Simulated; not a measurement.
# Sr2MnO4, PBE +U: a self-consistent calculation at fixed positions

Program: an electronic-structure code (development build), plane waves with its own PAW datasets. The cell is strained, with displaced atoms. It was generated, and needn't be a real material.

## Input

Lengths are in Å, energies in eV and positions fractional. Keys for the starting density, mixing and convergence are left out.

```yaml
crystal:
  lattice:
    - [-0.004881, 3.827647, -0.032951]
    - [3.818669, -0.004881, 0.117396]
    - [1.713207, 1.965747, -6.036733]
  atoms:
    - { symbol: Sr, position: [0.335298, 0.34573, 0.301883] }
    - { symbol: Sr, position: [0.644716, 0.64478, 0.705448] }
    - { symbol: Mn, position: [0.021268, 0.012798, 0.010161] }
    - { symbol: O, position: [0.532756, 0.016191, 0.998647] }
    - { symbol: O, position: [0.976014, 0.537481, 0.999206] }
    - { symbol: O, position: [0.150757, 0.108525, 0.695109] }
    - { symbol: O, position: [0.843701, 0.824696, 0.316892] }
kpoints:
  mp_grid: { grid: [5, 5, 3], shift: [0.5, 0.0, 0.0] }
magnetization:
  spin_polarized: true
scf:
  occupations: { method: fermi_dirac }
hamiltonian:
  pseudopotentials: { kind: paw }
  xc: pbe
  hubbard:
    projectors: atomic
    sites: [{ species: Mn, l: d, u_eff: 6.2 }]
    double_counting: amf
basis:
  ecutwfc: 420
```

## Result

- Free energy: -13265.1584 eV per cell, -1895.0226 eV per atom (its zero depends on the PAW datasets)
- Energy extrapolated to zero smearing: -13265.1566 eV per cell
- Valence electrons: 59
- k-points at the start of the run: 38
- Spin: collinear
- Total spin moment of the cell: about 1.0 μB

Electrons near each atom are the smooth valence density's integral over a sphere (radii in Å: Sr 1.40, Mn 1.40, O 0.95). The spheres may overlap, only waves up to 11 Å⁻¹ are summed, and the values aren't ionic charges. The spin moments are the program's own, from other spheres that don't overlap.

| Atom | Electrons | Spin moment, μB |
|---|---|---|
| Sr 1 | 8.16 | 0.00 |
| Sr 2 | 8.18 | 0.00 |
| Mn 3 | 15.75 | 0.60 |
| O 4 | 5.75 | 0.07 |
| O 5 | 5.74 | 0.07 |
| O 6 | 5.67 | 0.05 |
| O 7 | 5.69 | 0.05 |

Eigenvalues of the Hubbard occupation matrices (spin up; spin down):

- Mn 3 3d: 0.17 0.48 0.55 1.00 1.00; 0.21 0.22 0.56 0.61 1.00

Long-wave Fourier components of the smooth valence density, as its integral over the cell times exp(-iG·r), in electrons:

| h k l | d, Å | Re | Im |
|---|---|---|---|
| 0 0 1 | 6.069 | 15.7 | -0.47 |
| 0 1 0 | 3.705 | 10.8 | 0.89 |
| 1 0 1 | 3.668 | 9.47 | -0.85 |
| 1 0 0 | 3.632 | 10.4 | -0.03 |
| 0 1 1 | 3.574 | 9.19 | -0.15 |
| 0 0 2 | 3.035 | 4.75 | -0.34 |
| 0 1 -1 | 2.866 | 10.1 | -1.22 |
| 1 0 2 | 2.805 | 8.88 | -0.39 |
| 1 0 -1 | 2.757 | 9.25 | 1.09 |
| 1 -1 0 | 2.704 | 17.9 | -3.02 |
| 1 1 1 | 2.699 | 17.3 | 1.10 |
| 0 1 2 | 2.692 | 8.73 | -2.63 |
| 1 -1 1 | 2.523 | -3.01 | -1.69 |
| 1 1 0 | 2.496 | -3.52 | -1.11 |

This state isn't known to be the ground state.
